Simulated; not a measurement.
# Na2O8V2Ca2, PBE: a self-consistent calculation at fixed positions

Program: an electronic-structure code (development build), plane waves with its own PAW datasets. The cell is disordered. It was generated, and needn't be a real material.

## Input

Lengths are in Å, energies in eV and positions fractional. Keys for the starting density, mixing and convergence are left out.

```yaml
crystal:
  lattice:
    - [5.143575, -0.210167, -0.351043]
    - [-0.230326, 6.836199, -0.313394]
    - [0.102333, 0.430949, 6.276757]
  atoms:
    - { symbol: Na, position: [0.528425, 0.3824, 0.989538], spin: 0.0 }
    - { symbol: Na, position: [0.789655, 0.321503, 0.422261], spin: 0.0 }
    - { symbol: O, position: [0.134508, 0.829904, 0.676947], spin: 0.0 }
    - { symbol: O, position: [0.519071, 0.740565, 0.234802], spin: 0.0 }
    - { symbol: O, position: [0.480346, 0.967652, 0.779966], spin: 0.0 }
    - { symbol: O, position: [0.919738, 0.95209, 0.404114], spin: 0.0 }
    - { symbol: O, position: [0.406975, 0.532409, 0.394249], spin: 0.0 }
    - { symbol: O, position: [0.388367, 0.130503, 0.25687], spin: 0.0 }
    - { symbol: O, position: [0.633506, 0.986255, 0.17907], spin: 0.0 }
    - { symbol: O, position: [0.564482, 0.962451, 0.456743], spin: 0.0 }
    - { symbol: V, position: [0.697937, 0.6883, 0.661602], spin: 2.0 }
    - { symbol: V, position: [0.287879, 0.226553, 0.590762], spin: 2.0 }
    - { symbol: Ca, position: [0.061148, 0.627166, 0.107898], spin: 0.0 }
    - { symbol: Ca, position: [0.021448, 0.083548, 0.98276], spin: 0.0 }
kpoints:
  mp_grid: { grid: [4, 3, 3], shift: [0.0, 0.0, 0.0] }
magnetization:
  spin_polarized: true
scf:
  occupations: { method: tetrahedron }
hamiltonian:
  pseudopotentials: { kind: paw }
  xc: pbe
basis:
  ecutwfc: 420
```

## Result

- Free energy: -16948.3732 eV per cell, -1210.5981 eV per atom (its zero depends on the PAW datasets)
- Valence electrons: 112
- k-points at the start of the run: 19
- Spin: collinear
- Total spin moment of the cell: about 3.9 μB

Electrons near each atom are the smooth valence density's integral over a sphere (radii in Å: Na 1.40, O 0.95, V 1.40, Ca 1.40). The spheres may overlap, only waves up to 11 Å⁻¹ are summed, and the values aren't ionic charges. The spin moments are the program's own, from other spheres that don't overlap.

| Atom | Electrons | Spin moment, μB |
|---|---|---|
| Na 1 | 8.38 | 0.02 |
| Na 2 | 8.35 | 0.03 |
| O 3 | 5.33 | -0.49 |
| O 4 | 5.37 | -0.07 |
| O 5 | 5.37 | -0.28 |
| O 6 | 5.33 | -0.51 |
| O 7 | 5.45 | -0.08 |
| O 8 | 5.47 | -0.20 |
| O 9 | 5.38 | 0.09 |
| O 10 | 5.31 | -0.57 |
| V 11 | 11.55 | 2.26 |
| V 12 | 11.64 | 2.33 |
| Ca 13 | 8.33 | 0.01 |
| Ca 14 | 8.41 | 0.03 |

Long-wave Fourier components of the smooth valence density, as its integral over the cell times exp(-iG·r), in electrons:

| h k l | d, Å | Re | Im |
|---|---|---|---|
| 0 1 0 | 6.829 | 11.9 | 0.41 |
| 0 0 1 | 6.282 | -13.2 | -5.41 |
| 1 0 0 | 5.139 | -16.7 | 2.67 |
| 0 1 1 | 4.666 | -6.02 | 1.53 |
| 0 1 -1 | 4.582 | 0.79 | -0.36 |
| 1 -1 0 | 4.252 | 12.1 | -4.72 |
| 1 0 -1 | 4.085 | 2.62 | -5.92 |
| 1 1 0 | 3.975 | -7.84 | 0.65 |
| 1 0 1 | 3.878 | 9.75 | 0.04 |
| 1 -1 -1 | 3.615 | -15.3 | -14.6 |
| 1 -1 1 | 3.434 | 6.04 | 9.09 |
| 0 2 0 | 3.414 | -2.21 | -3.82 |
| 1 1 -1 | 3.406 | 0.39 | 12.3 |
| 1 1 1 | 3.314 | 17.5 | -0.76 |

This state isn't known to be the ground state.
